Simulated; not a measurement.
# Ag2S4Fe2, r2SCAN +U: a self-consistent calculation at fixed positions

Program: an electronic-structure code (development build), plane waves with its own PAW datasets. The cell matches entry 1509337 of the Crystallography Open Database, at 0.998 times its volume per atom.

## Input

Lengths are in Å, energies in eV and positions fractional. Keys for the starting density, mixing and convergence are left out.

```yaml
crystal:
  lattice:
    - [-2.82795528, 2.82795528, 5.14627904]
    - [2.82795528, -2.82795528, 5.14627904]
    - [2.82795528, 2.82795528, -5.14627904]
  atoms:
    - { symbol: Ag, position: [0.0, 0.0, 0.0] }
    - { symbol: Ag, position: [0.75, 0.25, 0.5] }
    - { symbol: S, position: [0.375, 0.415, 0.54] }
    - { symbol: S, position: [0.585, 0.125, 0.96] }
    - { symbol: S, position: [0.875, 0.835, 0.46] }
    - { symbol: S, position: [0.165, 0.625, 0.04] }
    - { symbol: Fe, position: [0.5, 0.5, 0.0] }
    - { symbol: Fe, position: [0.25, 0.75, 0.5] }
kpoints:
  mp_grid: { grid: [4, 4, 5], shift: [0.5, 0.5, 0.5] }
magnetization:
  spin_polarized: true
scf:
  occupations: { method: fermi_dirac }
hamiltonian:
  pseudopotentials: { kind: paw }
  xc: r2scan
  hubbard:
    projectors: all-electron-ortho-atomic
    sites: [{ species: Fe, l: d, u_eff: 6.62 }]
basis:
  ecutwfc: 500
```

## Result

- Free energy: -27800.8421 eV per cell, -3475.1053 eV per atom (its zero depends on the PAW datasets)
- Energy extrapolated to zero smearing: -27800.7853 eV per cell
- Valence electrons: 94
- k-points at the start of the run: 26
- Spin: collinear
- Total spin moment of the cell: about 6.1 μB

Electrons near each atom are the smooth valence density's integral over a sphere (radii in Å: Ag 1.40, S 1.32, Fe 1.40). The spheres may overlap, only waves up to 11 Å⁻¹ are summed, and the values aren't ionic charges. The spin moments are the program's own, from other spheres that don't overlap.

| Atom | Electrons | Spin moment, μB |
|---|---|---|
| Ag 1 | 18.04 | -0.16 |
| Ag 2 | 18.04 | -0.16 |
| S 3 | 5.50 | -0.19 |
| S 4 | 5.50 | -0.19 |
| S 5 | 5.50 | -0.19 |
| S 6 | 5.50 | -0.19 |
| Fe 7 | 15.62 | 3.39 |
| Fe 8 | 15.62 | 3.39 |

Long-wave Fourier components of the smooth valence density, as its integral over the cell times exp(-iG·r), in electrons:

| h k l | d, Å | Re | Im |
|---|---|---|---|
| 0 1 0 | 4.957 | 0.77 | -0.77 |
| 0 1 -1 | 4.957 | 0.77 | 0.77 |
| 1 0 0 | 4.957 | 0.77 | 0.77 |
| 1 0 -1 | 4.957 | 0.77 | -0.77 |
| 0 2 -1 | 3.158 | 49.3 | -11.1 |
| 1 1 0 | 3.158 | 49.3 | 11.1 |
| 1 1 -2 | 3.158 | 49.3 | 11.1 |
| 2 0 -1 | 3.158 | 49.3 | -11.1 |
| 1 2 -2 | 2.933 | 2.12 | -2.12 |
| 1 2 -1 | 2.933 | 2.12 | 2.12 |
| 2 1 -2 | 2.933 | 2.12 | 2.12 |
| 2 1 -1 | 2.933 | 2.12 | -2.12 |
| 1 -1 1 | 2.828 | 37.1 | 0.00 |
| 1 -1 -1 | 2.828 | 37.1 | 0.00 |

This state isn't known to be the ground state.
